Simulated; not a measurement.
# Mn2Ti2As2, a composed functional: a self-consistent calculation at fixed positions

Program: an electronic-structure code (development build), plane waves with its own PAW datasets. The cell is a known structure type with other elements put in, at an estimated volume. It was generated, and needn't be a real material.

## Input

Lengths are in Å, energies in eV and positions fractional. Keys for the starting density, mixing and convergence are left out.

```yaml
crystal:
  lattice:
    - [3.791957, 0.0, 0.0]
    - [0.0, 3.791957, 0.0]
    - [0.0, 0.0, 6.604851]
  atoms:
    - { symbol: Mn, position: [0.0, 0.5, 0.351] }
    - { symbol: Mn, position: [0.5, 0.0, 0.649] }
    - { symbol: Ti, position: [0.0, 0.0, 0.0] }
    - { symbol: Ti, position: [0.5, 0.5, 0.0] }
    - { symbol: As, position: [0.0, 0.5, 0.727] }
    - { symbol: As, position: [0.5, 0.0, 0.273] }
kpoints:
  mp_grid: { grid: [5, 5, 3], shift: [0.0, 0.0, 0.5] }
magnetization:
  spin_polarized: false
scf:
  occupations: { method: fermi_dirac }
  lower_state_search: "off"
hamiltonian:
  pseudopotentials: { kind: paw }
  xc: { exchange: r2scan, correlation: pbe }
basis:
  ecutwfc: 500
```

## Result

- Free energy: -22543.3906 eV per cell, -3757.2318 eV per atom (its zero depends on the PAW datasets)
- Energy extrapolated to zero smearing: -22543.2779 eV per cell
- Valence electrons: 84
- k-points at the start of the run: 12
- Spin: not polarised

Electrons near each atom are the smooth valence density's integral over a sphere (radii in Å: Mn 1.40, Ti 1.40, As 1.40). The spheres may overlap, only waves up to 11 Å⁻¹ are summed, and the values aren't ionic charges.

| Atom | Electrons |
|---|---|
| Mn 1 | 14.27 |
| Mn 2 | 14.27 |
| Ti 3 | 11.14 |
| Ti 4 | 11.14 |
| As 5 | 14.42 |
| As 6 | 14.42 |

Long-wave Fourier components of the smooth valence density, as its integral over the cell times exp(-iG·r), in electrons:

| h k l | d, Å | Re | Im |
|---|---|---|---|
| 0 0 1 | 6.605 | 1.07 | 0.00 |
| 0 0 2 | 3.302 | -11.3 | 0.00 |
| 0 1 1 | 3.288 | 0.00 | -3.36 |
| 0 1 -1 | 3.288 | 0.00 | 3.36 |
| 1 0 1 | 3.288 | 0.00 | 3.36 |
| 1 0 -1 | 3.288 | 0.00 | -3.36 |
| 1 1 0 | 2.681 | -24.8 | 0.00 |
| 1 -1 0 | 2.681 | -24.8 | 0.00 |
| 0 1 2 | 2.490 | 0.00 | -12.3 |
| 0 1 -2 | 2.490 | 0.00 | 12.3 |
| 1 0 2 | 2.490 | 0.00 | 12.3 |
| 1 0 -2 | 2.490 | 0.00 | -12.3 |
| 1 1 1 | 2.484 | 25.5 | 0.00 |
| 1 1 -1 | 2.484 | 25.5 | 0.00 |

This state isn't known to be the ground state.
